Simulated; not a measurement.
# Mo8C8, PBE: a self-consistent calculation at fixed positions

Program: an electronic-structure code (development build), plane waves with its own PAW datasets. The cell is a slab in vacuum. It was generated, and needn't be a real material.

## Input

Lengths are in Å, energies in eV and positions fractional. Keys for the starting density, mixing and convergence are left out.

```yaml
crystal:
  lattice:
    - [10.668316, 0.0, 0.0]
    - [-0.04221, 4.331148, 0.0]
    - [0.0, 0.0, 15.755838]
  atoms:
    - { symbol: Mo, position: [0.663714, 0.315347, 0.213354] }
    - { symbol: Mo, position: [0.034339, 0.089033, 0.29898] }
    - { symbol: Mo, position: [0.174781, 0.821244, 0.047918] }
    - { symbol: Mo, position: [0.294911, 0.115296, 0.300127] }
    - { symbol: Mo, position: [0.673271, 0.075066, 0.044694] }
    - { symbol: Mo, position: [0.535593, 0.858333, 0.303426] }
    - { symbol: Mo, position: [0.168711, 0.592375, 0.209451] }
    - { symbol: Mo, position: [0.79559, 0.855816, 0.310522] }
    - { symbol: C, position: [0.671439, 0.842014, 0.178039] }
    - { symbol: C, position: [0.982491, 0.61018, 0.298243] }
    - { symbol: C, position: [0.186364, 0.338596, 0.077193] }
    - { symbol: C, position: [0.341636, 0.613584, 0.304086] }
    - { symbol: C, position: [0.689918, 0.530571, 0.089083] }
    - { symbol: C, position: [0.472942, 0.31591, 0.303664] }
    - { symbol: C, position: [0.166828, 0.061398, 0.182572] }
    - { symbol: C, position: [0.840928, 0.323214, 0.300125] }
kpoints:
  mp_grid: { grid: [2, 4, 1], shift: [0.5, 0.0, 0.0] }
magnetization:
  spin_polarized: false
scf:
  occupations: { method: fermi_dirac }
  lower_state_search: "off"
hamiltonian:
  pseudopotentials: { kind: paw }
  xc: pbe
basis:
  ecutwfc: 420
```

## Result

- Free energy: -41627.3405 eV per cell, -2601.7088 eV per atom (its zero depends on the PAW datasets)
- Energy extrapolated to zero smearing: -41627.0142 eV per cell
- Valence electrons: 144
- k-points at the start of the run: 4
- Spin: not polarised

Electrons near each atom are the smooth valence density's integral over a sphere (radii in Å: Mo 1.40, C 1.06). The spheres may overlap, only waves up to 11 Å⁻¹ are summed, and the values aren't ionic charges.

| Atom | Electrons |
|---|---|
| Mo 1 | 12.65 |
| Mo 2 | 12.61 |
| Mo 3 | 12.42 |
| Mo 4 | 12.74 |
| Mo 5 | 12.39 |
| Mo 6 | 12.59 |
| Mo 7 | 12.64 |
| Mo 8 | 12.61 |
| C 9 | 3.58 |
| C 10 | 3.58 |
| C 11 | 3.46 |
| C 12 | 3.59 |
| C 13 | 3.53 |
| C 14 | 3.67 |
| C 15 | 3.67 |
| C 16 | 3.62 |

Long-wave Fourier components of the smooth valence density, as the integral over the cell of the density times exp(-iG·r), in electrons:

| h k l | d, Å | Re | Im |
|---|---|---|---|
| 0 0 1 | 15.756 | 19.8 | -112 |
| 1 0 0 | 10.668 | -0.18 | -0.36 |
| 1 0 1 | 8.834 | -0.20 | -0.94 |
| 1 0 -1 | 8.834 | 0.83 | -1.07 |
| 0 0 2 | 7.878 | -53.7 | 2.21 |
| 1 0 2 | 6.337 | -1.61 | 0.23 |
| 1 0 -2 | 6.337 | 1.45 | 1.43 |
| 2 0 0 | 5.334 | -27.4 | -37.8 |
| 0 0 3 | 5.252 | 41.7 | 25.9 |
| 2 0 1 | 5.052 | -43.0 | -16.5 |
| 2 0 -1 | 5.052 | 0.29 | -46.4 |
| 1 0 3 | 4.712 | 0.70 | 1.29 |
| 1 0 -3 | 4.712 | -1.84 | 1.04 |
| 2 0 2 | 4.417 | -37.0 | 15.6 |

This state isn't known to be the ground state.
